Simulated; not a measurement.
# Ba4Ge4, a composed functional: a self-consistent calculation at fixed positions

Program: an electronic-structure code (development build), plane waves with its own PAW datasets. The cell is a slab in vacuum. It was generated, and needn't be a real material.

## Input

Lengths are in Å, energies in eV and positions fractional. Keys for the starting density, mixing and convergence are left out.

```yaml
crystal:
  lattice:
    - [4.153196, 0.0, 0.0]
    - [-0.301702, -6.683226, 0.0]
    - [0.0, 0.0, 24.78862791]
  atoms:
    - { symbol: Ba, position: [0.774066, 0.849329, 0.38716069] }
    - { symbol: Ba, position: [0.851716, 0.155179, 0.57956053] }
    - { symbol: Ba, position: [0.261316, 0.32397, 0.34289917] }
    - { symbol: Ba, position: [0.348703, 0.627566, 0.52648686] }
    - { symbol: Ge, position: [0.811059, 0.367328, 0.44915585] }
    - { symbol: Ge, position: [0.89663, 0.674127, 0.63287082] }
    - { symbol: Ge, position: [0.316976, 0.112549, 0.47044136] }
    - { symbol: Ge, position: [0.387736, 0.434833, 0.65710083] }
kpoints:
  mp_grid: { grid: [4, 3, 1], shift: [0.0, 0.5, 0.0] }
magnetization:
  spin_polarized: false
scf:
  occupations: { method: gaussian, width: 0.022 }
  lower_state_search: "off"
hamiltonian:
  pseudopotentials: { kind: paw }
  xc: { exchange: r2scan, correlation: pbe }
efield:
  axis: 3
  dipole_correction: true
basis:
  ecutwfc: 500
```

## Result

- Free energy: -41066.0126 eV per cell, -5133.2516 eV per atom (its zero depends on the PAW datasets)
- Energy extrapolated to zero smearing: -41066.0102 eV per cell
- Valence electrons: 96
- k-points at the start of the run: 7
- Spin: not polarised

Electrons near each atom are the smooth valence density's integral over a sphere (radii in Å: Ba 1.40, Ge 1.40). The spheres may overlap, only waves up to 11 Å⁻¹ are summed, and the values aren't ionic charges.

| Atom | Electrons |
|---|---|
| Ba 1 | 7.37 |
| Ba 2 | 7.36 |
| Ba 3 | 7.38 |
| Ba 4 | 7.40 |
| Ge 5 | 12.89 |
| Ge 6 | 12.76 |
| Ge 7 | 12.87 |
| Ge 8 | 12.69 |

Long-wave Fourier components of the smooth valence density, as its integral over the cell times exp(-iG·r), in electrons:

| h k l | d, Å | Re | Im |
|---|---|---|---|
| 0 0 1 | 24.789 | -75.0 | 6.80 |
| 0 0 2 | 12.394 | 28.5 | -6.19 |
| 0 0 3 | 8.263 | 9.39 | -3.99 |
| 0 1 0 | 6.683 | -16.5 | -13.0 |
| 0 1 1 | 6.453 | 0.90 | -0.62 |
| 0 1 -1 | 6.453 | 17.2 | 23.9 |
| 0 0 4 | 6.197 | -17.6 | 18.1 |
| 0 1 2 | 5.883 | 18.3 | 4.85 |
| 0 1 -2 | 5.883 | -5.58 | -23.6 |
| 0 1 3 | 5.196 | -26.4 | 4.39 |
| 0 1 -3 | 5.196 | -4.89 | 14.0 |
| 0 0 5 | 4.958 | 2.08 | -26.6 |
| 0 1 4 | 4.544 | 18.9 | -18.2 |
| 0 1 -4 | 4.544 | 3.22 | -2.74 |

This state isn't known to be the ground state.
